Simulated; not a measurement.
# Se6Sn2Cu4, a composed functional: a self-consistent calculation at fixed positions

Program: an electronic-structure code (development build), plane waves with its own PAW datasets. The cell is a slab in vacuum. It was generated, and needn't be a real material.

## Input

Lengths are in Å, energies in eV and positions fractional. Keys for the starting density, mixing and convergence are left out.

```yaml
crystal:
  lattice:
    - [7.024226, 0.0, 0.0]
    - [1.20173, 6.922104, 0.0]
    - [0.0, 0.0, 22.30002916]
  atoms:
    - { symbol: Se, position: [0.077906, 0.625742, 0.44038409] }
    - { symbol: Se, position: [0.687134, 0.812019, 0.57003589] }
    - { symbol: Sn, position: [0.954651, 0.279764, 0.43400103] }
    - { symbol: Sn, position: [0.484455, 0.030053, 0.48859409] }
    - { symbol: Se, position: [0.26582, 0.553237, 0.60193114] }
    - { symbol: Se, position: [0.489913, 0.895058, 0.38116542] }
    - { symbol: Cu, position: [0.100872, 0.295408, 0.61883458] }
    - { symbol: Cu, position: [0.597089, 0.537801, 0.57121542] }
    - { symbol: Cu, position: [0.403011, 0.559714, 0.39892787] }
    - { symbol: Cu, position: [0.043306, 0.811112, 0.5276633] }
    - { symbol: Se, position: [0.173968, 0.096186, 0.52563265] }
    - { symbol: Se, position: [0.576725, 0.363298, 0.47044731] }
kpoints:
  mp_grid: { grid: [3, 3, 1], shift: [0.0, 0.0, 0.0] }
magnetization:
  spin_polarized: false
scf:
  occupations: { method: methfessel_paxton, width: 0.1065 }
  lower_state_search: "off"
hamiltonian:
  pseudopotentials: { kind: paw }
  xc: { exchange: r2scan, correlation: pbe }
efield:
  axis: 3
  dipole_correction: true
  amplitude: -0.084
basis:
  ecutwfc: 500
```

## Result

- Free energy: -71461.9895 eV per cell, -5955.1658 eV per atom (its zero depends on the PAW datasets)
- Energy extrapolated to zero smearing: -71461.9891 eV per cell
- Valence electrons: 200
- k-points at the start of the run: 5
- Spin: not polarised

Electrons near each atom are the smooth valence density's integral over a sphere (radii in Å: Se 1.40, Sn 1.40, Cu 1.40). The spheres may overlap, only waves up to 11 Å⁻¹ are summed, and the values aren't ionic charges.

| Atom | Electrons |
|---|---|
| Se 1 | 15.03 |
| Se 2 | 15.20 |
| Sn 3 | 12.02 |
| Sn 4 | 12.34 |
| Se 5 | 14.98 |
| Se 6 | 14.93 |
| Cu 7 | 18.19 |
| Cu 8 | 18.60 |
| Cu 9 | 18.33 |
| Cu 10 | 18.39 |
| Se 11 | 15.34 |
| Se 12 | 15.15 |

Long-wave Fourier components of the smooth valence density, as its integral over the cell times exp(-iG·r), in electrons:

| h k l | d, Å | Re | Im |
|---|---|---|---|
| 0 0 1 | 22.300 | -176 | 5.78 |
| 0 0 2 | 11.150 | 114 | -9.94 |
| 0 0 3 | 7.433 | -40.3 | 11.5 |
| 0 1 0 | 6.922 | -27.1 | 14.8 |
| 1 0 0 | 6.921 | -13.3 | -28.4 |
| 0 1 1 | 6.611 | 27.2 | -19.6 |
| 0 1 -1 | 6.611 | 14.6 | -6.82 |
| 1 0 1 | 6.610 | 12.0 | 38.7 |
| 1 0 -1 | 6.610 | 7.89 | 5.83 |
| 0 1 2 | 5.881 | -9.26 | 15.4 |
| 0 1 -2 | 5.881 | 0.50 | 1.94 |
| 1 0 2 | 5.880 | -2.81 | -29.6 |
| 1 0 -2 | 5.880 | -0.17 | 14.8 |
| 0 0 4 | 5.575 | -17.8 | -10.5 |

This state isn't known to be the ground state.
